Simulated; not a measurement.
# MgS2, PBE: a self-consistent calculation at fixed positions

Program: an electronic-structure code (development build), plane waves with its own PAW datasets. The cell is a known structure type with other elements put in, then strained and with its atoms displaced. It was generated, and needn't be a real material.

## Input

Lengths are in Å, energies in eV and positions fractional. Keys for the starting density, mixing and convergence are left out.

```yaml
crystal:
  lattice:
    - [3.408999, 0.048754, 0.06579]
    - [-1.662277, 3.020933, -0.144996]
    - [0.109333, -0.215112, 5.742029]
  atoms:
    - { symbol: Mg, position: [0.017502, 0.011518, 0.995607] }
    - { symbol: S, position: [0.356533, 0.743418, 0.260234] }
    - { symbol: S, position: [0.649891, 0.321709, 0.729352] }
kpoints:
  mp_grid: { grid: [6, 6, 3], shift: [0.5, 0.5, 0.5] }
magnetization:
  spin_polarized: false
scf:
  occupations: { method: cold, width: 0.0127 }
  lower_state_search: "off"
hamiltonian:
  pseudopotentials: { kind: paw }
  xc: pbe
basis:
  ecutwfc: 420
```

## Result

- Free energy: -3728.3259 eV per cell, -1242.7753 eV per atom (its zero depends on the PAW datasets)
- Energy extrapolated to zero smearing: -3728.3259 eV per cell
- Valence electrons: 22
- k-points at the start of the run: 54
- Spin: not polarised

Electrons near each atom are the smooth valence density's integral over a sphere (radii in Å: Mg 1.40, S 1.32). The spheres may overlap, only waves up to 11 Å⁻¹ are summed, and the values aren't ionic charges.

| Atom | Electrons |
|---|---|
| Mg 1 | 9.24 |
| S 2 | 5.11 |
| S 3 | 5.11 |

Long-wave Fourier components of the smooth valence density, as its integral over the cell times exp(-iG·r), in electrons:

| h k l | d, Å | Re | Im |
|---|---|---|---|
| 0 0 1 | 5.727 | 7.84 | 0.21 |
| 0 1 0 | 3.038 | 5.85 | -0.24 |
| 1 0 0 | 3.010 | 3.92 | -0.73 |
| 1 -1 0 | 2.933 | 3.96 | -0.85 |
| 0 0 2 | 2.863 | 2.25 | 0.08 |
| 0 1 -1 | 2.771 | 2.79 | 0.30 |
| 1 -1 1 | 2.689 | 10.1 | 0.66 |
| 1 0 -1 | 2.667 | 10.0 | -1.10 |
| 1 0 1 | 2.663 | 3.65 | -0.60 |
| 0 1 1 | 2.604 | 10.4 | -0.94 |
| 1 -1 -1 | 2.539 | 3.87 | -0.86 |
| 0 1 -2 | 2.166 | 6.75 | -0.97 |
| 1 -1 2 | 2.125 | 6.94 | 0.38 |
| 1 0 -2 | 2.077 | 6.69 | -1.03 |

This state isn't known to be the ground state.
